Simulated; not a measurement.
# Eu2, PBE: a self-consistent calculation at fixed positions

Program: an electronic-structure code (development build), plane waves with its own PAW datasets. The cell is a known structure type with other elements put in, then strained and with its atoms displaced. It was generated, and needn't be a real material.

## Input

Lengths are in Å, energies in eV and positions fractional. Keys for the starting density, mixing and convergence are left out.

```yaml
crystal:
  lattice:
    - [1.812091, 3.156001, -0.023223]
    - [-1.845122, 3.175072, -0.027637]
    - [0.007129, -0.047418, 5.879835]
  atoms:
    - { symbol: Eu, position: [0.362893, 0.189685, 0.190546] }
    - { symbol: Eu, position: [0.689694, 0.750047, 0.722107] }
kpoints:
  mp_grid: { grid: [6, 6, 3], shift: [0.0, 0.0, 0.5] }
magnetization:
  spin_polarized: false
scf:
  occupations: { method: fermi_dirac }
  lower_state_search: "off"
hamiltonian:
  pseudopotentials: { kind: paw }
  xc: pbe
basis:
  ecutwfc: 420
```

## Result

- Free energy: -17519.5262 eV per cell, -8759.7631 eV per atom (its zero depends on the PAW datasets)
- Energy extrapolated to zero smearing: -17518.7495 eV per cell
- Valence electrons: 34
- k-points at the start of the run: 56
- Spin: not polarised

Electrons near each atom are the smooth valence density's integral over a sphere (radii in Å: Eu 1.40). The spheres may overlap, only waves up to 11 Å⁻¹ are summed, and the values aren't ionic charges.

| Atom | Electrons |
|---|---|
| Eu 1 | 14.80 |
| Eu 2 | 14.80 |

Long-wave Fourier components of the smooth valence density, as its integral over the cell times exp(-iG·r), in electrons:

| h k l | d, Å | Re | Im |
|---|---|---|---|
| 0 0 1 | 5.879 | 2.75 | 0.77 |
| 0 1 0 | 3.181 | 3.75 | 0.72 |
| 1 1 0 | 3.165 | -18.8 | -0.45 |
| 1 0 0 | 3.152 | -10.2 | 1.70 |
| 0 0 2 | 2.940 | -15.7 | -9.58 |
| 0 1 -1 | 2.810 | 17.9 | -1.53 |
| 1 1 -1 | 2.806 | -7.68 | 1.96 |
| 0 1 1 | 2.786 | -15.3 | -7.67 |
| 1 0 -1 | 2.785 | 12.9 | -6.08 |
| 1 0 1 | 2.771 | -16.0 | -1.75 |
| 1 1 1 | 2.768 | 4.28 | 1.32 |
| 1 1 -2 | 2.171 | 9.99 | -5.79 |
| 0 1 -2 | 2.170 | 0.11 | -0.04 |
| 1 0 -2 | 2.156 | 6.82 | -5.91 |

This state isn't known to be the ground state.
